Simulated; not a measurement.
# W2CdCuO8, r2SCAN: a self-consistent calculation at fixed positions

Program: an electronic-structure code (development build), plane waves with its own PAW datasets. The cell is a known structure type with other elements put in, then strained and with its atoms displaced. It was generated, and needn't be a real material.

## Input

Lengths are in Å, energies in eV and positions fractional. Keys for the starting density, mixing and convergence are left out.

```yaml
crystal:
  lattice:
    - [5.996938, -0.080111, 0.023296]
    - [-2.338419, 5.646841, 0.049815]
    - [-0.204579, -2.104038, 4.434544]
  atoms:
    - { symbol: W, position: [0.044, 0.611321, 0.386219] }
    - { symbol: W, position: [0.378122, 0.57835, 0.867766] }
    - { symbol: Cd, position: [0.752712, 0.101492, 0.708095] }
    - { symbol: Cu, position: [0.202875, 0.095833, 0.125952] }
    - { symbol: O, position: [0.91741, 0.847519, 0.594038] }
    - { symbol: O, position: [0.787899, 0.361813, 0.06257] }
    - { symbol: O, position: [0.385584, 0.776763, 0.646245] }
    - { symbol: O, position: [0.268536, 0.415891, 0.09564] }
    - { symbol: O, position: [0.043344, 0.399398, 0.58039] }
    - { symbol: O, position: [0.233633, 0.817955, 0.196616] }
    - { symbol: O, position: [0.489542, 0.354783, 0.625089] }
    - { symbol: O, position: [0.678698, 0.840752, 0.088276] }
kpoints:
  mp_grid: { grid: [4, 4, 4], shift: [0.5, 0.0, 0.0] }
magnetization:
  spin_polarized: false
scf:
  occupations: { method: fermi_dirac }
  lower_state_search: "off"
hamiltonian:
  pseudopotentials: { kind: paw }
  xc: r2scan
basis:
  ecutwfc: 500
```

## Result

- Free energy: -40241.0810 eV per cell, -3353.4234 eV per atom (its zero depends on the PAW datasets)
- Energy extrapolated to zero smearing: -40241.0122 eV per cell
- Valence electrons: 115
- k-points at the start of the run: 32
- Spin: not polarised

Electrons near each atom are the smooth valence density's integral over a sphere (radii in Å: W 1.40, Cd 1.40, Cu 1.40, O 0.95). The spheres may overlap, only waves up to 11 Å⁻¹ are summed, and the values aren't ionic charges.

| Atom | Electrons |
|---|---|
| W 1 | 13.37 |
| W 2 | 13.98 |
| Cd 3 | 19.18 |
| Cu 4 | 18.40 |
| O 5 | 5.70 |
| O 6 | 5.87 |
| O 7 | 5.86 |
| O 8 | 5.93 |
| O 9 | 5.86 |
| O 10 | 5.82 |
| O 11 | 5.67 |
| O 12 | 5.69 |

Long-wave Fourier components of the smooth valence density, as its integral over the cell times exp(-iG·r), in electrons:

| h k l | d, Å | Re | Im |
|---|---|---|---|
| 1 0 0 | 5.387 | 7.06 | -12.9 |
| 0 1 0 | 5.097 | 3.47 | -2.89 |
| 1 -1 0 | 4.939 | -5.33 | 13.9 |
| 0 0 1 | 4.457 | 6.06 | 5.49 |
| 0 1 -1 | 4.390 | -0.04 | -7.05 |
| 1 0 -1 | 3.856 | 13.0 | 1.79 |
| 1 -1 1 | 3.728 | -9.82 | -5.78 |
| 1 1 -1 | 3.150 | 20.8 | -38.2 |
| 1 0 1 | 3.126 | -30.7 | -24.3 |
| 1 1 0 | 3.087 | 8.63 | 7.24 |
| 1 -1 -1 | 3.005 | 38.0 | 7.38 |
| 2 -1 0 | 2.982 | -19.1 | -24.0 |
| 1 -2 1 | 2.905 | 15.8 | -29.6 |
| 1 -2 0 | 2.834 | 10.4 | 1.00 |

This state isn't known to be the ground state.
